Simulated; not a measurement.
# Mg4Si4Ce2, PBE: a self-consistent calculation at fixed positions

Program: an electronic-structure code (development build), plane waves with its own PAW datasets. The cell is strained, with displaced atoms. It was generated, and needn't be a real material.

## Input

Lengths are in Å, energies in eV and positions fractional. Keys for the starting density, mixing and convergence are left out.

```yaml
crystal:
  lattice:
    - [8.184353, -0.104574, -0.013271]
    - [-0.052287, 4.174194, -0.007653]
    - [-0.009001, -0.010381, 5.529624]
  atoms:
    - { symbol: Mg, position: [0.003242, 0.519949, 0.512141] }
    - { symbol: Mg, position: [0.505015, 0.519169, 0.510803] }
    - { symbol: Mg, position: [0.2469, 0.995646, 0.497922] }
    - { symbol: Mg, position: [0.749796, 0.007145, 0.490864] }
    - { symbol: Si, position: [0.248716, 0.49626, 0.240882] }
    - { symbol: Si, position: [0.74297, 0.492634, 0.249714] }
    - { symbol: Si, position: [0.246216, 0.500983, 0.753745] }
    - { symbol: Si, position: [0.762024, 0.50179, 0.761072] }
    - { symbol: Ce, position: [0.993468, 0.003687, 0.000273] }
    - { symbol: Ce, position: [0.510449, 0.99684, 0.012346] }
kpoints:
  mp_grid: { grid: [3, 4, 3], shift: [0.0, 0.0, 0.0] }
magnetization:
  spin_polarized: false
scf:
  occupations: { method: fermi_dirac }
  lower_state_search: "off"
hamiltonian:
  pseudopotentials: { kind: paw }
  xc: pbe
basis:
  ecutwfc: 420
```

## Result

- Free energy: -23391.6448 eV per cell, -2339.1645 eV per atom (its zero depends on the PAW datasets)
- Energy extrapolated to zero smearing: -23391.4379 eV per cell
- Valence electrons: 80
- k-points at the start of the run: 19
- Spin: not polarised

Electrons near each atom are the smooth valence density's integral over a sphere (radii in Å: Mg 1.40, Si 1.40, Ce 1.40). The spheres may overlap, only waves up to 11 Å⁻¹ are summed, and the values aren't ionic charges.

| Atom | Electrons |
|---|---|
| Mg 1 | 9.46 |
| Mg 2 | 9.39 |
| Mg 3 | 9.36 |
| Mg 4 | 9.39 |
| Si 5 | 3.45 |
| Si 6 | 3.53 |
| Si 7 | 3.48 |
| Si 8 | 3.50 |
| Ce 9 | 9.32 |
| Ce 10 | 9.31 |

Long-wave Fourier components of the smooth valence density, as its integral over the cell times exp(-iG·r), in electrons:

| h k l | d, Å | Re | Im |
|---|---|---|---|
| 1 0 0 | 8.182 | 0.41 | 1.20 |
| 0 0 1 | 5.530 | -17.2 | -0.05 |
| 1 0 -1 | 4.589 | -0.52 | -0.29 |
| 1 0 1 | 4.574 | 0.32 | 1.73 |
| 0 1 0 | 4.173 | 5.60 | 1.72 |
| 2 0 0 | 4.091 | 5.37 | -1.54 |
| 1 -1 0 | 3.756 | -0.56 | 0.82 |
| 1 1 0 | 3.680 | 0.63 | 0.36 |
| 0 1 -1 | 3.337 | 10.7 | 0.31 |
| 0 1 1 | 3.325 | 10.1 | -3.74 |
| 2 0 -1 | 3.294 | 10.7 | -0.35 |
| 2 0 1 | 3.284 | 9.96 | 2.03 |
| 1 -1 1 | 3.110 | 0.76 | 1.06 |
| 1 -1 -1 | 3.104 | 0.05 | 0.67 |

This state isn't known to be the ground state.
